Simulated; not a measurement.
# Cr2O8Mn4, r2SCAN: a self-consistent calculation at fixed positions

Program: an electronic-structure code (development build), plane waves with its own PAW datasets. The cell is a known structure type with other elements put in, at an estimated volume. It was generated, and needn't be a real material.

## Input

Lengths are in Å, energies in eV and positions fractional. Keys for the starting density, mixing and convergence are left out.

```yaml
crystal:
  lattice:
    - [0.0, 4.10698832, 4.10698832]
    - [4.10698832, 0.0, 4.10698832]
    - [4.10698832, 4.10698832, 0.0]
  atoms:
    - { symbol: Cr, position: [0.0, 0.0, 0.0] }
    - { symbol: Cr, position: [0.25, 0.25, 0.25] }
    - { symbol: O, position: [0.382, 0.382, 0.382] }
    - { symbol: O, position: [0.396, 0.868, 0.868] }
    - { symbol: O, position: [0.382, 0.382, 0.854] }
    - { symbol: O, position: [0.868, 0.396, 0.868] }
    - { symbol: O, position: [0.854, 0.382, 0.382] }
    - { symbol: O, position: [0.868, 0.868, 0.868] }
    - { symbol: O, position: [0.382, 0.854, 0.382] }
    - { symbol: O, position: [0.868, 0.868, 0.396] }
    - { symbol: Mn, position: [0.625, 0.625, 0.625] }
    - { symbol: Mn, position: [0.125, 0.625, 0.625] }
    - { symbol: Mn, position: [0.625, 0.625, 0.125] }
    - { symbol: Mn, position: [0.625, 0.125, 0.625] }
kpoints:
  mp_grid: { grid: [4, 4, 4], shift: [0.0, 0.0, 0.0] }
magnetization:
  spin_polarized: false
scf:
  occupations: { method: fermi_dirac, width: 0.1023 }
  lower_state_search: "off"
hamiltonian:
  pseudopotentials: { kind: paw }
  xc: r2scan
basis:
  ecutwfc: 500
```

## Result

- Free energy: -26927.7102 eV per cell, -1923.4079 eV per atom (its zero depends on the PAW datasets)
- Energy extrapolated to zero smearing: -26927.3103 eV per cell
- Valence electrons: 136
- k-points at the start of the run: 8
- Spin: not polarised

Electrons near each atom are the smooth valence density's integral over a sphere (radii in Å: Cr 1.40, O 0.95, Mn 1.40). The spheres may overlap, only waves up to 11 Å⁻¹ are summed, and the values aren't ionic charges.

| Atom | Electrons |
|---|---|
| Cr 1 | 14.25 |
| Cr 2 | 14.25 |
| O 3 | 5.78 |
| O 4 | 5.78 |
| O 5 | 5.78 |
| O 6 | 5.78 |
| O 7 | 5.78 |
| O 8 | 5.78 |
| O 9 | 5.78 |
| O 10 | 5.78 |
| Mn 11 | 15.25 |
| Mn 12 | 15.25 |
| Mn 13 | 15.25 |
| Mn 14 | 15.25 |

Long-wave Fourier components of the smooth valence density, as its integral over the cell times exp(-iG·r), in electrons:

| h k l | d, Å | Re | Im |
|---|---|---|---|
| 0 0 1 | 4.742 | -8.36 | 8.36 |
| 0 1 0 | 4.742 | -8.36 | 8.36 |
| 1 0 0 | 4.742 | -8.36 | 8.36 |
| 1 1 1 | 4.742 | -8.36 | -8.36 |
| 0 1 -1 | 2.904 | 18.4 | 0.00 |
| 1 0 -1 | 2.904 | 18.4 | 0.00 |
| 1 1 2 | 2.904 | 18.4 | 0.00 |
| 1 2 1 | 2.904 | 18.4 | 0.00 |
| 1 -1 0 | 2.904 | 18.4 | 0.00 |
| 2 1 1 | 2.904 | 18.4 | 0.00 |
| 0 1 2 | 2.477 | 20.6 | 20.6 |
| 0 2 1 | 2.477 | 20.6 | 20.6 |
| 1 0 2 | 2.477 | 20.6 | 20.6 |
| 1 1 -1 | 2.477 | 20.6 | -20.6 |

This state isn't known to be the ground state.
